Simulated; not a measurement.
# Li2S2Rb2, a composed functional: a self-consistent calculation at fixed positions

Program: an electronic-structure code (development build), plane waves with its own PAW datasets. The cell is strained, with displaced atoms. It was generated, and needn't be a real material.

## Input

Lengths are in Å, energies in eV and positions fractional. Keys for the starting density, mixing and convergence are left out.

```yaml
crystal:
  lattice:
    - [4.749205, 0.060804, -0.063177]
    - [0.060804, 4.31119, 0.138781]
    - [-0.103605, 0.227589, 7.198689]
  atoms:
    - { symbol: Li, position: [0.971047, 0.966551, 0.007129] }
    - { symbol: Li, position: [0.512962, 0.451841, 0.987819] }
    - { symbol: S, position: [0.020299, 0.517372, 0.184934] }
    - { symbol: S, position: [0.491314, 0.970943, 0.826427] }
    - { symbol: Rb, position: [0.023928, 0.533602, 0.673751] }
    - { symbol: Rb, position: [0.516869, 0.962345, 0.370104] }
kpoints:
  mp_grid: { grid: [4, 4, 3], shift: [0.5, 0.5, 0.0] }
magnetization:
  spin_polarized: false
scf:
  occupations: { method: fermi_dirac }
  lower_state_search: "off"
hamiltonian:
  pseudopotentials: { kind: paw }
  xc: { exchange: { rpw86: 0.73, slater: 0.27 }, correlation: vwn5 }
basis:
  ecutwfc: 420
```

## Result

- Free energy: -8851.7625 eV per cell, -1475.2937 eV per atom (its zero depends on the PAW datasets)
- Energy extrapolated to zero smearing: -8851.7625 eV per cell
- Valence electrons: 36
- k-points at the start of the run: 24
- Spin: not polarised

Electrons near each atom are the smooth valence density's integral over a sphere (radii in Å: Li 1.40, S 1.32, Rb 1.40). The spheres may overlap, only waves up to 11 Å⁻¹ are summed, and the values aren't ionic charges.

| Atom | Electrons |
|---|---|
| Li 1 | 2.78 |
| Li 2 | 2.70 |
| S 3 | 5.33 |
| S 4 | 5.36 |
| Rb 5 | 7.49 |
| Rb 6 | 7.47 |

Long-wave Fourier components of the smooth valence density, as the integral over the cell of the density times exp(-iG·r), in electrons:

| h k l | d, Å | Re | Im |
|---|---|---|---|
| 0 0 1 | 7.186 | 1.28 | 1.08 |
| 1 0 0 | 4.746 | -0.09 | -0.52 |
| 0 1 0 | 4.303 | -0.02 | 3.70 |
| 1 0 -1 | 4.014 | 0.08 | -1.13 |
| 1 0 1 | 3.909 | 1.83 | 1.60 |
| 0 1 1 | 3.801 | -1.11 | -2.88 |
| 0 0 2 | 3.593 | -3.83 | 1.36 |
| 0 1 -1 | 3.591 | -0.62 | 0.85 |
| 1 1 0 | 3.234 | -11.3 | 2.18 |
| 1 -1 0 | 3.144 | -10.9 | 0.88 |
| 1 1 1 | 2.981 | 5.35 | 0.43 |
| 1 -1 -1 | 2.953 | 4.84 | -0.71 |
| 1 1 -1 | 2.918 | 6.39 | 1.10 |
| 1 0 -2 | 2.905 | -1.26 | 12.7 |

This state isn't known to be the ground state.
